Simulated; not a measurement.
# ZrB2, r2SCAN: a self-consistent calculation at fixed positions

Program: an electronic-structure code (development build), plane waves with its own PAW datasets. The cell is strained, with displaced atoms. It was generated, and needn't be a real material.

## Input

Lengths are in Å, energies in eV and positions fractional. Keys for the starting density, mixing and convergence are left out.

```yaml
crystal:
  lattice:
    - [1.568624, 2.686345, 0.009794]
    - [-1.566893, 2.685346, -0.022807]
    - [0.036257, -0.008356, 3.461675]
  atoms:
    - { symbol: Zr, position: [0.997189, 0.007086, 0.981508] }
    - { symbol: B, position: [0.322747, 0.322393, 0.522929] }
    - { symbol: B, position: [0.657109, 0.654687, 0.508851] }
kpoints:
  mp_grid: { grid: [7, 7, 5], shift: [0.5, 0.5, 0.5] }
magnetization:
  spin_polarized: false
scf:
  occupations: { method: fermi_dirac }
  lower_state_search: "off"
hamiltonian:
  pseudopotentials: { kind: paw }
  xc: r2scan
basis:
  ecutwfc: 500
```

## Result

- Free energy: -4511.0696 eV per cell, -1503.6899 eV per atom (its zero depends on the PAW datasets)
- Energy extrapolated to zero smearing: -4511.0638 eV per cell
- Valence electrons: 18
- k-points at the start of the run: 123
- Spin: not polarised

Electrons near each atom are the smooth valence density's integral over a sphere (radii in Å: Zr 1.40, B 1.15). The spheres may overlap, only waves up to 11 Å⁻¹ are summed, and the values aren't ionic charges.

| Atom | Electrons |
|---|---|
| Zr 1 | 10.52 |
| B 2 | 3.38 |
| B 3 | 3.37 |

Long-wave Fourier components of the smooth valence density, as its integral over the cell times exp(-iG·r), in electrons:

| h k l | d, Å | Re | Im |
|---|---|---|---|
| 0 0 1 | 3.461 | 3.54 | 1.19 |
| 1 0 0 | 2.708 | 3.99 | 0.01 |
| 0 1 0 | 2.707 | 3.96 | -0.33 |
| 1 1 0 | 2.686 | 3.94 | -0.31 |
| 0 1 -1 | 2.154 | 4.22 | -0.45 |
| 1 0 1 | 2.149 | 4.34 | 0.45 |
| 1 1 -1 | 2.127 | 4.19 | -0.31 |
| 1 0 -1 | 2.117 | 4.07 | -0.23 |
| 1 1 1 | 2.117 | 4.09 | 0.33 |
| 0 1 1 | 2.111 | 4.19 | 0.22 |
| 0 0 2 | 1.730 | 2.62 | 0.38 |
| 1 -1 0 | 1.567 | 1.81 | 0.10 |
| 2 1 0 | 1.555 | 1.74 | 0.02 |
| 1 2 0 | 1.554 | 1.73 | -0.08 |

This state isn't known to be the ground state.
